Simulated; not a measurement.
# Te6Al4, r2SCAN: a self-consistent calculation at fixed positions

Program: an electronic-structure code (development build), plane waves with its own PAW datasets. The cell is a known structure type with other elements put in, at an estimated volume. It was generated, and needn't be a real material.

## Input

Lengths are in Å, energies in eV and positions fractional. Keys for the starting density, mixing and convergence are left out.

```yaml
crystal:
  lattice:
    - [0.0, 7.214707, 0.0]
    - [6.260607, -3.607353, 0.0]
    - [4.053336, 0.0, -6.719304]
  atoms:
    - { symbol: Te, position: [0.75, 0.3334, 0.0] }
    - { symbol: Te, position: [0.5834, 0.3334, 0.5] }
    - { symbol: Te, position: [0.0833, 0.0, 0.0] }
    - { symbol: Te, position: [0.9167, 0.0, 0.5] }
    - { symbol: Te, position: [0.4166, 0.6666, 0.0] }
    - { symbol: Te, position: [0.25, 0.6666, 0.5] }
    - { symbol: Al, position: [0.4583, 0.0832, 0.875] }
    - { symbol: Al, position: [0.6249, 0.0832, 0.375] }
    - { symbol: Al, position: [0.125, 0.4166, 0.875] }
    - { symbol: Al, position: [0.2916, 0.4166, 0.375] }
kpoints:
  mp_grid: { grid: [3, 4, 3], shift: [0.0, 0.5, 0.5] }
magnetization:
  spin_polarized: false
scf:
  occupations: { method: fermi_dirac, width: 0.0392 }
  lower_state_search: "off"
hamiltonian:
  pseudopotentials: { kind: paw }
  xc: r2scan
basis:
  ecutwfc: 500
```

## Result

- Free energy: -44135.1226 eV per cell, -4413.5123 eV per atom (its zero depends on the PAW datasets)
- Energy extrapolated to zero smearing: -44135.1226 eV per cell
- Valence electrons: 108
- k-points at the start of the run: 18
- Spin: not polarised

Electrons near each atom are the smooth valence density's integral over a sphere (radii in Å: Te 1.40, Al 1.40). The spheres may overlap, only waves up to 11 Å⁻¹ are summed, and the values aren't ionic charges.

| Atom | Electrons |
|---|---|
| Te 1 | 14.34 |
| Te 2 | 14.34 |
| Te 3 | 14.23 |
| Te 4 | 14.23 |
| Te 5 | 14.34 |
| Te 6 | 14.34 |
| Al 7 | 2.25 |
| Al 8 | 2.25 |
| Al 9 | 2.24 |
| Al 10 | 2.24 |

Long-wave Fourier components of the smooth valence density, as its integral over the cell times exp(-iG·r), in electrons:

| h k l | d, Å | Re | Im |
|---|---|---|---|
| 1 0 0 | 5.986 | -2.00 | -2.29 |
| 1 -1 0 | 5.986 | -2.00 | 2.29 |
| 0 1 0 | 5.361 | 0.28 | -3.35 |
| 1 0 1 | 5.291 | 1.60 | -0.19 |
| 1 -1 -1 | 5.291 | -1.60 | -0.19 |
| 1 -1 1 | 3.941 | 0.03 | -1.02 |
| 1 0 -1 | 3.941 | -0.03 | -1.02 |
| 0 1 2 | 3.892 | 1.94 | -0.03 |
| 1 -2 -1 | 3.612 | 0.02 | -34.5 |
| 1 1 1 | 3.612 | -0.02 | -34.5 |
| 2 -1 0 | 3.607 | 34.4 | 0.00 |
| 1 0 2 | 3.374 | 0.67 | -0.77 |
| 1 -1 -2 | 3.374 | 0.67 | 0.77 |
| 0 0 2 | 3.360 | 62.1 | 2.91 |

This state isn't known to be the ground state.
